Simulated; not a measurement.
# Cl4Ir, PBEsol +U with spin-orbit coupling: a self-consistent calculation at fixed positions

Program: an electronic-structure code (development build), plane waves with its own PAW datasets. The cell is a known structure type with other elements put in, at an estimated volume. It was generated, and needn't be a real material.

## Input

Lengths are in Å, energies in eV and positions fractional. Keys for the starting density, mixing and convergence are left out.

```yaml
crystal:
  lattice:
    - [4.012028, 4.212907, 0.0]
    - [4.012028, -4.212907, 0.0]
    - [0.0, 0.0, -3.602678]
  atoms:
    - { symbol: Cl, position: [0.1894, 0.8106, 0.5] }
    - { symbol: Cl, position: [0.8106, 0.1894, 0.5] }
    - { symbol: Ir, position: [0.0, 0.0, 0.0], spin: 1, spin_axis: [0.0, 0.0, -1.0] }
    - { symbol: Cl, position: [0.2852, 0.2852, 0.0] }
    - { symbol: Cl, position: [0.7148, 0.7148, 0.0] }
kpoints:
  mp_grid: { grid: [3, 3, 5], shift: [0.0, 0.0, 0.0] }
magnetization:
  noncollinear: true
  spin_orbit: true
scf:
  occupations: { method: fermi_dirac }
hamiltonian:
  pseudopotentials: { kind: paw_fr }
  xc: pbesol
  hubbard:
    projectors: all-electron-ortho-atomic
    sites: [{ species: Ir, l: d, u_eff: 1.95 }]
basis:
  ecutwfc: 420
```

## Result

- Free energy: -16074.2857 eV per cell, -3214.8571 eV per atom (its zero depends on the PAW datasets)
- Energy extrapolated to zero smearing: -16074.2507 eV per cell
- Valence electrons: 45
- k-points at the start of the run: 12
- Spin: spinor wavefunctions
- Total spin moment of the cell: about (0.0, 0.0, -0.1) μB

Electrons near each atom are the smooth valence density's integral over a sphere (radii in Å: Cl 1.28, Ir 1.40). The spheres may overlap, only waves up to 11 Å⁻¹ are summed, and the values aren't ionic charges. The spin moments are the program's own, under a smooth weight round each atom that overlaps its neighbours', so an atom can show some of a neighbour's spin and they needn't add up to the total.

| Atom | Electrons | Spin moment (x, y, z), μB |
|---|---|---|
| Cl 1 | 6.19 | 0.00, 0.00, 0.00 |
| Cl 2 | 6.19 | 0.00, 0.00, 0.00 |
| Ir 3 | 15.97 | 0.00, 0.00, -0.05 |
| Cl 4 | 6.17 | 0.00, 0.00, -0.02 |
| Cl 5 | 6.17 | 0.00, 0.00, -0.02 |

Eigenvalues of the Hubbard occupation matrices (spin and orbital together):

- Ir 3 5d: 0.47 0.47 0.53 0.53 0.59 0.96 0.98 0.98 0.98 0.98

Long-wave Fourier components of the smooth valence density, as its integral over the cell times exp(-iG·r), in electrons:

| h k l | d, Å | Re | Im |
|---|---|---|---|
| 0 1 0 | 5.811 | 16.1 | 0.00 |
| 1 0 0 | 5.811 | 16.1 | 0.00 |
| 1 -1 0 | 4.213 | 15.3 | 0.00 |
| 1 1 0 | 4.012 | 12.7 | 0.00 |
| 0 0 1 | 3.603 | 11.3 | 0.00 |
| 0 1 1 | 3.062 | 5.86 | 0.00 |
| 0 1 -1 | 3.062 | 5.86 | 0.00 |
| 1 0 1 | 3.062 | 5.86 | 0.00 |
| 1 0 -1 | 3.062 | 5.86 | 0.00 |
| 0 2 0 | 2.905 | -1.10 | 0.00 |
| 2 0 0 | 2.905 | -1.10 | 0.00 |
| 1 -1 1 | 2.738 | 19.2 | 0.00 |
| 1 -1 -1 | 2.738 | 19.2 | 0.00 |
| 1 1 1 | 2.681 | -2.25 | 0.00 |

This state isn't known to be the ground state.
